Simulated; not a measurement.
# LuBi2N4Br, Hartree-Fock: a self-consistent calculation at fixed positions

Program: an electronic-structure code (development build), plane waves with its own PAW datasets. The cell is a known structure type with other elements put in, at an estimated volume. It was generated, and needn't be a real material.

## Input

Lengths are in Å, energies in eV and positions fractional. Keys for the starting density, mixing and convergence are left out.

```yaml
crystal:
  lattice:
    - [3.893132, 0.0, 0.0]
    - [0.0, 3.893132, 0.0]
    - [0.0, 0.0, 9.244263]
  atoms:
    - { symbol: Lu, position: [0.0, 0.0, 0.0] }
    - { symbol: Bi, position: [0.5, 0.5, 0.7293] }
    - { symbol: Bi, position: [0.5, 0.5, 0.2707] }
    - { symbol: "N", position: [0.5, 0.0, 0.854] }
    - { symbol: "N", position: [0.0, 0.5, 0.854] }
    - { symbol: "N", position: [0.5, 0.0, 0.146] }
    - { symbol: "N", position: [0.0, 0.5, 0.146] }
    - { symbol: Br, position: [0.0, 0.0, 0.5] }
kpoints:
  mp_grid: { grid: [3, 3, 1], shift: [0, 0, 0] }
magnetization:
  spin_polarized: false
scf:
  occupations: { method: fermi_dirac, width: 0.0739 }
hamiltonian:
  pseudopotentials: { kind: paw }
  xc: hf
basis:
  ecutwfc: 420
```

## Result

The hybrid ran on the mesh above. Its free energy and density were then corrected to a 5×5×2 mesh, by adding the change that a PBE run showed between the two meshes.

- Free energy: -43369.8081 eV per cell, -5421.2260 eV per atom (its zero depends on the PAW datasets)
- Valence electrons: 82
- k-points at the start of the run: 3
- Spin: not polarised

Electrons near each atom are the smooth valence density's integral over a sphere (radii in Å: Lu 1.40, Bi 1.40, N 1.02, Br 1.40). The spheres may overlap, only waves up to 11 Å⁻¹ are summed, and the values aren't ionic charges.

| Atom | Electrons |
|---|---|
| Lu 1 | 22.96 |
| Bi 2 | 12.67 |
| Bi 3 | 12.67 |
| N 4 | 4.78 |
| N 5 | 4.78 |
| N 6 | 4.78 |
| N 7 | 4.78 |
| Br 8 | 6.13 |

Long-wave Fourier components of the smooth valence density, as its integral over the cell times exp(-iG·r), in electrons:

| h k l | d, Å | Re | Im |
|---|---|---|---|
| 0 0 1 | 9.244 | 25.5 | 0.00 |
| 0 1 0 | 3.893 | 4.27 | 0.00 |
| 1 0 0 | 3.893 | 4.27 | 0.00 |
| 0 1 1 | 3.588 | 17.4 | 0.00 |
| 0 1 -1 | 3.588 | 17.4 | 0.00 |
| 1 0 1 | 3.588 | 17.4 | 0.00 |
| 1 0 -1 | 3.588 | 17.4 | 0.00 |
| 0 0 3 | 3.081 | 7.49 | 0.00 |
| 0 1 2 | 2.978 | 34.9 | 0.00 |
| 0 1 -2 | 2.978 | 34.9 | 0.00 |
| 1 0 2 | 2.978 | 34.9 | 0.00 |
| 1 0 -2 | 2.978 | 34.9 | 0.00 |
| 1 1 0 | 2.753 | 20.1 | 0.00 |
| 1 -1 0 | 2.753 | 20.1 | 0.00 |

This state isn't known to be the ground state.
